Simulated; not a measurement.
# O8Li2K4V2, a composed functional: a self-consistent calculation at fixed positions

Program: an electronic-structure code (development build), plane waves with its own PAW datasets. The cell is disordered. It was generated, and needn't be a real material.

## Input

Lengths are in Å, energies in eV and positions fractional. Keys for the starting density, mixing and convergence are left out.

```yaml
crystal:
  lattice:
    - [6.648414, -0.984676, 0.815516]
    - [0.444433, 5.659233, 0.193158]
    - [0.854732, 0.123834, 6.781704]
  atoms:
    - { symbol: O, position: [0.540374, 0.019086, 0.782553] }
    - { symbol: O, position: [0.129534, 0.303358, 0.863525] }
    - { symbol: O, position: [0.628286, 0.889395, 0.562816] }
    - { symbol: O, position: [0.520803, 0.277984, 0.543938] }
    - { symbol: O, position: [0.537853, 0.752872, 0.294264] }
    - { symbol: O, position: [0.205869, 0.26047, 0.071081] }
    - { symbol: O, position: [0.43907, 0.473304, 0.388269] }
    - { symbol: O, position: [0.377589, 0.181997, 0.355658] }
    - { symbol: Li, position: [0.086354, 0.953541, 0.837586] }
    - { symbol: Li, position: [0.3232, 0.948662, 0.055701] }
    - { symbol: K, position: [0.989844, 0.060747, 0.399469] }
    - { symbol: K, position: [0.945012, 0.544662, 0.671831] }
    - { symbol: V, position: [0.18527, 0.558936, 0.250061] }
    - { symbol: V, position: [0.843493, 0.659081, 0.120106] }
    - { symbol: K, position: [0.450118, 0.558158, 0.822092] }
    - { symbol: K, position: [0.717924, 0.154153, 0.055477] }
kpoints:
  mp_grid: { grid: [3, 3, 3], shift: [0.0, 0.5, 0.0] }
magnetization:
  spin_polarized: false
scf:
  occupations: { method: fermi_dirac }
  lower_state_search: "off"
hamiltonian:
  pseudopotentials: { kind: paw }
  xc:
    exchange: { pbe: { weight: 1.0, kappa: 0.69, mu: 0.1557 } }
    correlation: lyp
basis:
  ecutwfc: 420
```

## Result

- Free energy: -16757.7925 eV per cell, -1047.3620 eV per atom (its zero depends on the PAW datasets)
- Energy extrapolated to zero smearing: -16757.5013 eV per cell
- Valence electrons: 116
- k-points at the start of the run: 14
- Spin: not polarised

Electrons near each atom are the smooth valence density's integral over a sphere (radii in Å: O 0.95, Li 1.40, K 1.40, V 1.40). The spheres may overlap, only waves up to 11 Å⁻¹ are summed, and the values aren't ionic charges.

| Atom | Electrons |
|---|---|
| O 1 | 5.42 |
| O 2 | 5.51 |
| O 3 | 5.36 |
| O 4 | 5.30 |
| O 5 | 5.42 |
| O 6 | 5.52 |
| O 7 | 5.44 |
| O 8 | 5.38 |
| Li 9 | 2.79 |
| Li 10 | 3.04 |
| K 11 | 7.97 |
| K 12 | 7.95 |
| V 13 | 11.91 |
| V 14 | 11.81 |
| K 15 | 7.98 |
| K 16 | 7.94 |

Long-wave Fourier components of the smooth valence density, as its integral over the cell times exp(-iG·r), in electrons:

| h k l | d, Å | Re | Im |
|---|---|---|---|
| 0 0 1 | 6.616 | 2.99 | -14.1 |
| 1 0 0 | 6.551 | -6.36 | -4.41 |
| 0 1 0 | 5.650 | -10.9 | -2.86 |
| 1 0 1 | 5.356 | 4.23 | -5.02 |
| 0 1 1 | 4.476 | 2.58 | 5.48 |
| 1 -1 0 | 4.462 | 6.44 | 8.85 |
| 1 0 -1 | 4.173 | 16.4 | 4.21 |
| 0 1 -1 | 4.138 | -8.01 | -4.68 |
| 1 1 0 | 4.117 | -18.3 | 13.1 |
| 1 -1 1 | 3.891 | -2.09 | -5.86 |
| 1 1 1 | 3.883 | 0.37 | -6.11 |
| 1 -1 -1 | 3.533 | -4.23 | 5.92 |
| 0 0 2 | 3.308 | -7.40 | 1.81 |
| 1 0 2 | 3.295 | 18.1 | 1.25 |

This state isn't known to be the ground state.
